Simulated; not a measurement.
# Ca2Rh4Cu4CdYb, r2SCAN: a self-consistent calculation at fixed positions

Program: an electronic-structure code (development build), plane waves with its own PAW datasets. The cell is a stack of two films. It was generated, and needn't be a real material.

## Input

Lengths are in Å, energies in eV and positions fractional. Keys for the starting density, mixing and convergence are left out.

```yaml
crystal:
  lattice:
    - [5.128077, -0.125284, 0.00489]
    - [-2.672538, 4.500757, 0.019711]
    - [0.00849, 0.04442, 8.816443]
  atoms:
    - { symbol: Ca, position: [0.856899, 0.928101, 0.091204] }
    - { symbol: Ca, position: [0.550455, 0.28135, 0.210575] }
    - { symbol: Rh, position: [0.563991, 0.790477, 0.389821] }
    - { symbol: Rh, position: [0.284425, 0.648951, 0.169857] }
    - { symbol: Rh, position: [0.0313, 0.317507, 0.387461] }
    - { symbol: Rh, position: [0.078825, 0.796575, 0.405753] }
    - { symbol: Cu, position: [0.635716, 0.646225, 0.604188] }
    - { symbol: Cu, position: [0.634047, 0.167506, 0.597806] }
    - { symbol: Cu, position: [0.516104, 0.811149, 0.840825] }
    - { symbol: Cu, position: [0.166646, 0.681939, 0.63124] }
    - { symbol: Cd, position: [0.833125, 0.490766, 0.901591] }
    - { symbol: Yb, position: [0.099128, 0.131283, 0.798324] }
kpoints:
  mp_grid: { grid: [4, 4, 2], shift: [0.0, 0.0, 0.0] }
magnetization:
  spin_polarized: false
scf:
  occupations: { method: fermi_dirac, width: 0.091 }
  lower_state_search: standard
hamiltonian:
  pseudopotentials: { kind: paw }
  xc: r2scan
basis:
  ecutwfc: 500
```

## Result

- Free energy: -77900.9665 eV per cell, -6491.7472 eV per atom (its zero depends on the PAW datasets)
- Energy extrapolated to zero smearing: -77900.8283 eV per cell
- Valence electrons: 208
- k-points at the start of the run: 20
- Spin: not polarised

Electrons near each atom are the smooth valence density's integral over a sphere (radii in Å: Ca 1.40, Rh 1.40, Cu 1.40, Cd 1.40, Yb 1.40). The spheres may overlap, only waves up to 11 Å⁻¹ are summed, and the values aren't ionic charges.

| Atom | Electrons |
|---|---|
| Ca 1 | 8.81 |
| Ca 2 | 8.66 |
| Rh 3 | 16.93 |
| Rh 4 | 16.61 |
| Rh 5 | 16.60 |
| Rh 6 | 16.66 |
| Cu 7 | 19.02 |
| Cu 8 | 18.63 |
| Cu 9 | 18.63 |
| Cu 10 | 19.07 |
| Cd 11 | 18.90 |
| Yb 12 | 22.18 |

Long-wave Fourier components of the smooth valence density, as its integral over the cell times exp(-iG·r), in electrons:

| h k l | d, Å | Re | Im |
|---|---|---|---|
| 0 0 1 | 8.816 | -30.0 | 25.8 |
| 1 -1 0 | 4.533 | -17.9 | 22.0 |
| 0 1 0 | 4.434 | -6.77 | 34.9 |
| 0 0 2 | 4.408 | -10.1 | 11.2 |
| 1 0 0 | 4.345 | 1.21 | 5.95 |
| 1 -1 -1 | 4.037 | 4.72 | -6.34 |
| 1 -1 1 | 4.026 | 17.1 | 3.29 |
| 0 1 1 | 3.977 | 1.68 | -4.50 |
| 0 1 -1 | 3.945 | -2.28 | -16.3 |
| 1 0 1 | 3.908 | -6.05 | -0.95 |
| 1 0 -1 | 3.887 | 15.4 | 2.49 |
| 1 -1 -2 | 3.165 | 3.60 | -23.5 |
| 1 -1 2 | 3.155 | -20.6 | -0.52 |
| 0 1 2 | 3.142 | -3.18 | 16.5 |

This state isn't known to be the ground state.
